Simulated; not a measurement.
# Mg2S2O8, PBE: a self-consistent calculation at fixed positions

Program: an electronic-structure code (development build), plane waves with its own PAW datasets. The cell is disordered. It was generated, and needn't be a real material.

## Input

Lengths are in Å, energies in eV and positions fractional. Keys for the starting density, mixing and convergence are left out.

```yaml
crystal:
  lattice:
    - [6.038966, 0.339789, 0.59282]
    - [0.370272, 4.717359, -0.53609]
    - [0.742965, 0.457469, 5.208074]
  atoms:
    - { symbol: Mg, position: [0.878065, 0.32844, 0.721511] }
    - { symbol: Mg, position: [0.369947, 0.833395, 0.74916] }
    - { symbol: S, position: [0.34543, 0.650618, 0.251846] }
    - { symbol: S, position: [0.5296, 0.108635, 0.130862] }
    - { symbol: O, position: [0.720083, 0.992897, 0.4538] }
    - { symbol: O, position: [0.942816, 0.808229, 0.882611] }
    - { symbol: O, position: [0.855273, 0.247255, 0.189386] }
    - { symbol: O, position: [0.141649, 0.282783, 0.269846] }
    - { symbol: O, position: [0.594763, 0.423372, 0.454662] }
    - { symbol: O, position: [0.30205, 0.290083, 0.538141] }
    - { symbol: O, position: [0.740362, 0.679078, 0.19724] }
    - { symbol: O, position: [0.263005, 0.361669, 0.909327] }
kpoints:
  mp_grid: { grid: [3, 4, 4], shift: [0.0, 0.0, 0.0] }
magnetization:
  spin_polarized: false
scf:
  occupations: { method: fermi_dirac }
  lower_state_search: "off"
hamiltonian:
  pseudopotentials: { kind: paw }
  xc: pbe
basis:
  ecutwfc: 420
```

## Result

- Free energy: -10162.5511 eV per cell, -846.8793 eV per atom (its zero depends on the PAW datasets)
- Energy extrapolated to zero smearing: -10162.4001 eV per cell
- Valence electrons: 80
- k-points at the start of the run: 26
- Spin: not polarised

Electrons near each atom are the smooth valence density's integral over a sphere (radii in Å: Mg 1.40, S 1.32, O 0.95). The spheres may overlap, only waves up to 11 Å⁻¹ are summed, and the values aren't ionic charges.

| Atom | Electrons |
|---|---|
| Mg 1 | 8.55 |
| Mg 2 | 8.65 |
| S 3 | 5.01 |
| S 4 | 4.96 |
| O 5 | 5.32 |
| O 6 | 5.33 |
| O 7 | 5.28 |
| O 8 | 5.32 |
| O 9 | 5.36 |
| O 10 | 5.38 |
| O 11 | 5.24 |
| O 12 | 5.34 |

Long-wave Fourier components of the smooth valence density, as the integral over the cell of the density times exp(-iG·r), in electrons:

| h k l | d, Å | Re | Im |
|---|---|---|---|
| 1 0 0 | 5.849 | -2.96 | 1.90 |
| 0 0 1 | 5.120 | -2.49 | -1.36 |
| 0 1 0 | 4.722 | -4.32 | -11.2 |
| 1 0 1 | 4.426 | 14.2 | 0.84 |
| 1 1 0 | 3.930 | -3.01 | -4.10 |
| 0 1 -1 | 3.552 | 5.34 | 4.38 |
| 1 -1 0 | 3.462 | -1.20 | 9.49 |
| 1 0 -1 | 3.457 | -0.24 | -5.07 |
| 0 1 1 | 3.395 | -3.32 | 8.58 |
| 1 1 1 | 3.328 | 0.95 | 4.44 |
| 1 -1 1 | 3.139 | 2.15 | -11.5 |
| 1 1 -1 | 2.943 | -7.13 | -2.15 |
| 2 0 0 | 2.925 | -11.4 | 15.3 |
| 2 0 1 | 2.858 | -13.0 | 9.85 |

This state isn't known to be the ground state.
